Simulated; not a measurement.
# Ni2Ta2, a composed functional: a self-consistent calculation at fixed positions

Program: an electronic-structure code (development build), plane waves with its own PAW datasets. The cell is a known structure type with other elements put in, at an estimated volume. It was generated, and needn't be a real material.

## Input

Lengths are in Å, energies in eV and positions fractional. Keys for the starting density, mixing and convergence are left out.

```yaml
crystal:
  lattice:
    - [3.208659, 0.0, 0.0]
    - [-1.604329, 2.778785, 0.0]
    - [0.0, 0.0, 5.177226]
  atoms:
    - { symbol: Ni, position: [0.3333, 0.6667, 0.25] }
    - { symbol: Ni, position: [0.6666, 0.3333, 0.75] }
    - { symbol: Ta, position: [0.0, 0.0, 0.0] }
    - { symbol: Ta, position: [0.0, 0.0, 0.5] }
kpoints:
  mp_grid: { grid: [4, 4, 2], shift: [0, 0, 0] }
magnetization:
  spin_polarized: false
scf:
  occupations: { method: fermi_dirac }
hamiltonian:
  pseudopotentials: { kind: paw }
  xc:
    exchange: pbe
    correlation: pbe
    exx: { coeff: 0.195, omega: 0.102 }
basis:
  ecutwfc: 420
```

## Result

The hybrid ran on the mesh above. Its free energy and density were then corrected to a 6×6×4 mesh, by adding the change that a PBE run showed between the two meshes.

- Free energy: -31534.4445 eV per cell, -7883.6111 eV per atom (its zero depends on the PAW datasets)
- Valence electrons: 62
- k-points at the start of the run: 14
- Spin: not polarised

Electrons near each atom are the smooth valence density's integral over a sphere (radii in Å: Ni 1.38, Ta 1.40). The spheres may overlap, only waves up to 11 Å⁻¹ are summed, and the values aren't ionic charges.

| Atom | Electrons |
|---|---|
| Ni 1 | 19.41 |
| Ni 2 | 19.41 |
| Ta 3 | 12.29 |
| Ta 4 | 12.29 |

Long-wave Fourier components of the smooth valence density, as its integral over the cell times exp(-iG·r), in electrons:

| h k l | d, Å | Re | Im |
|---|---|---|---|
| 0 1 0 | 2.779 | -1.13 | 0.00 |
| 1 0 0 | 2.779 | -1.14 | 0.00 |
| 1 -1 0 | 2.779 | -1.14 | 0.00 |
| 0 0 2 | 2.589 | -14.4 | 0.00 |
| 0 1 1 | 2.448 | 21.1 | 0.00 |
| 0 1 -1 | 2.448 | -21.1 | 0.00 |
| 1 -1 1 | 2.448 | 21.1 | 0.01 |
| 1 -1 -1 | 2.448 | -21.1 | -0.01 |
| 1 0 1 | 2.448 | -21.1 | -0.01 |
| 1 0 -1 | 2.448 | 21.1 | 0.01 |
| 0 1 2 | 1.894 | 16.1 | 0.00 |
| 0 1 -2 | 1.894 | 16.1 | 0.00 |
| 1 0 2 | 1.894 | 16.1 | 0.00 |
| 1 0 -2 | 1.894 | 16.1 | 0.00 |

This state isn't known to be the ground state.
